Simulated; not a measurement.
# Pd2Rb4Br12Cl, a composed functional +U: a self-consistent calculation at fixed positions

Program: an electronic-structure code (development build), plane waves with its own PAW datasets. The cell is a crystal's, with a point defect. It was generated, and needn't be a real material.

## Input

Lengths are in Å, energies in eV and positions fractional. Keys for the starting density, mixing and convergence are left out.

```yaml
crystal:
  lattice:
    - [-4.563327, 10.047196, 4.685687]
    - [5.2111, 0.069998, 5.193464]
    - [5.091897, 5.193282, 0.189202]
  atoms:
    - { symbol: Pd, position: [0.98175, 0.98254, 0.013483] }
    - { symbol: Pd, position: [0.483744, 0.492022, 0.019097] }
    - { symbol: Rb, position: [0.14555, 0.359228, 0.247692] }
    - { symbol: Rb, position: [0.62811, 0.894548, 0.217665] }
    - { symbol: Rb, position: [0.382482, 0.11127, 0.732989] }
    - { symbol: Rb, position: [0.844508, 0.629673, 0.744123] }
    - { symbol: Br, position: [0.373439, 0.637682, 0.244533] }
    - { symbol: Br, position: [0.871003, 0.127906, 0.253258] }
    - { symbol: Br, position: [0.124687, 0.8424, 0.282499] }
    - { symbol: Br, position: [0.639628, 0.357082, 0.270463] }
    - { symbol: Br, position: [0.124947, 0.843833, 0.765297] }
    - { symbol: Br, position: [0.618062, 0.363713, 0.768388] }
    - { symbol: Br, position: [0.363686, 0.58989, 0.727791] }
    - { symbol: Br, position: [0.890847, 0.121149, 0.753093] }
    - { symbol: Br, position: [0.152615, 0.386591, 0.719793] }
    - { symbol: Br, position: [0.60989, 0.91109, 0.747586] }
    - { symbol: Br, position: [0.350473, 0.040956, 0.314546] }
    - { symbol: Br, position: [0.882747, 0.596847, 0.284215] }
    - { symbol: Cl, position: [0.7907, 0.294927, 0.515632] }
kpoints:
  mp_grid: { grid: [2, 3, 3], shift: [0.5, 0.5, 0.0] }
magnetization:
  spin_polarized: false
scf:
  occupations: { method: fermi_dirac }
  lower_state_search: "off"
hamiltonian:
  pseudopotentials: { kind: paw }
  xc: { exchange: { rpbe: 0.69, b88: 0.31 }, correlation: pbesol }
  hubbard:
    projectors: all-electron-ortho-atomic
    sites: [{ species: Pd, l: d, u_eff: 2.57 }]
basis:
  ecutwfc: 420
```

## Result

- Free energy: -61782.8432 eV per cell, -3251.7286 eV per atom (its zero depends on the PAW datasets)
- Energy extrapolated to zero smearing: -61782.6915 eV per cell
- Valence electrons: 163
- k-points at the start of the run: 9
- Spin: not polarised

Electrons near each atom are the smooth valence density's integral over a sphere (radii in Å: Pd 1.40, Rb 1.40, Br 1.40, Cl 1.28). The spheres may overlap, only waves up to 11 Å⁻¹ are summed, and the values aren't ionic charges.

| Atom | Electrons |
|---|---|
| Pd 1 | 17.42 |
| Pd 2 | 17.12 |
| Rb 3 | 7.48 |
| Rb 4 | 7.47 |
| Rb 5 | 7.49 |
| Rb 6 | 7.48 |
| Br 7 | 6.11 |
| Br 8 | 6.13 |
| Br 9 | 6.03 |
| Br 10 | 6.07 |
| Br 11 | 6.04 |
| Br 12 | 6.15 |
| Br 13 | 6.01 |
| Br 14 | 6.39 |
| Br 15 | 5.99 |
| Br 16 | 6.07 |
| Br 17 | 6.00 |
| Br 18 | 6.55 |
| Cl 19 | 6.63 |

Eigenvalues of the Hubbard occupation matrices (for one spin):

- Pd 1 4d: 0.75 0.85 0.98 0.99 0.99
- Pd 2 4d: 0.73 0.83 0.99 0.99 1.00

Long-wave Fourier components of the smooth valence density, as its integral over the cell times exp(-iG·r), in electrons:

| h k l | d, Å | Re | Im |
|---|---|---|---|
| 1 0 0 | 11.028 | 0.05 | 4.54 |
| 0 1 1 | 6.223 | 4.10 | 6.39 |
| 1 0 1 | 6.153 | -2.70 | -3.53 |
| 0 1 0 | 6.148 | 0.05 | -4.02 |
| 1 1 1 | 6.016 | 24.0 | 5.33 |
| 1 -1 0 | 5.908 | 20.3 | 1.10 |
| 0 0 1 | 5.714 | 20.6 | -2.03 |
| 2 0 0 | 5.514 | 19.3 | 8.87 |
| 2 0 1 | 5.087 | 29.9 | -1.55 |
| 1 -1 -1 | 4.972 | 29.3 | 4.46 |
| 1 1 0 | 4.957 | 29.7 | 4.34 |
| 2 1 1 | 4.669 | 1.06 | 4.26 |
| 2 -1 0 | 4.598 | 5.17 | -6.06 |
| 1 0 -1 | 4.415 | -1.26 | 0.16 |

This state isn't known to be the ground state.
